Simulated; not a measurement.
# I4Tl2Ag2, PBE: a self-consistent calculation at fixed positions

Program: an electronic-structure code (development build), plane waves with its own PAW datasets. The cell is strained, with displaced atoms. It was generated, and needn't be a real material.

## Input

Lengths are in Å, energies in eV and positions fractional. Keys for the starting density, mixing and convergence are left out.

```yaml
crystal:
  lattice:
    - [-4.249, 4.251474, 3.910231]
    - [4.271872, -4.25618, 3.940258]
    - [4.273005, 4.280185, -3.915354]
  atoms:
    - { symbol: I, position: [0.703236, 0.192312, 0.876432] }
    - { symbol: I, position: [0.199277, 0.316743, 0.492656] }
    - { symbol: I, position: [0.334972, 0.821551, 0.141397] }
    - { symbol: I, position: [0.840502, 0.645515, 0.503077] }
    - { symbol: Tl, position: [0.258212, 0.276502, 0.02169] }
    - { symbol: Tl, position: [0.786192, 0.760274, 0.008692] }
    - { symbol: Ag, position: [0.264955, 0.73947, 0.497587] }
    - { symbol: Ag, position: [0.743711, 0.228305, 0.505997] }
kpoints:
  mp_grid: { grid: [3, 3, 3], shift: [0.5, 0.0, 0.0] }
magnetization:
  spin_polarized: false
scf:
  occupations: { method: fermi_dirac }
  lower_state_search: "off"
hamiltonian:
  pseudopotentials: { kind: paw }
  xc: pbe
basis:
  ecutwfc: 420
```

## Result

- Free energy: -68124.5122 eV per cell, -8515.5640 eV per atom (its zero depends on the PAW datasets)
- Energy extrapolated to zero smearing: -68124.5122 eV per cell
- Valence electrons: 132
- k-points at the start of the run: 14
- Spin: not polarised

Electrons near each atom are the smooth valence density's integral over a sphere (radii in Å: I 1.40, Tl 1.40, Ag 1.40). The spheres may overlap, only waves up to 11 Å⁻¹ are summed, and the values aren't ionic charges.

| Atom | Electrons |
|---|---|
| I 1 | 15.07 |
| I 2 | 15.07 |
| I 3 | 15.08 |
| I 4 | 15.09 |
| Tl 5 | 11.11 |
| Tl 6 | 11.10 |
| Ag 7 | 17.91 |
| Ag 8 | 17.95 |

Long-wave Fourier components of the smooth valence density, as its integral over the cell times exp(-iG·r), in electrons:

| h k l | d, Å | Re | Im |
|---|---|---|---|
| 0 0 1 | 6.054 | -22.2 | -3.16 |
| 1 -1 0 | 6.020 | -25.8 | 2.14 |
| 0 1 0 | 5.798 | -3.23 | -2.05 |
| 0 1 -1 | 5.780 | 1.34 | 1.26 |
| 1 0 0 | 5.773 | 0.38 | -0.35 |
| 1 0 -1 | 5.764 | 6.13 | 0.69 |
| 1 -1 -1 | 4.272 | 16.3 | 1.89 |
| 1 -1 1 | 4.266 | 18.1 | -1.05 |
| 1 1 -1 | 3.925 | 2.63 | -2.88 |
| 0 1 1 | 3.448 | 30.4 | -0.40 |
| 1 0 1 | 3.441 | -29.5 | 4.67 |
| 0 1 -2 | 3.437 | -31.2 | -2.31 |
| 1 -2 0 | 3.437 | -32.8 | 8.01 |
| 1 0 -2 | 3.435 | 28.9 | -1.28 |

This state isn't known to be the ground state.
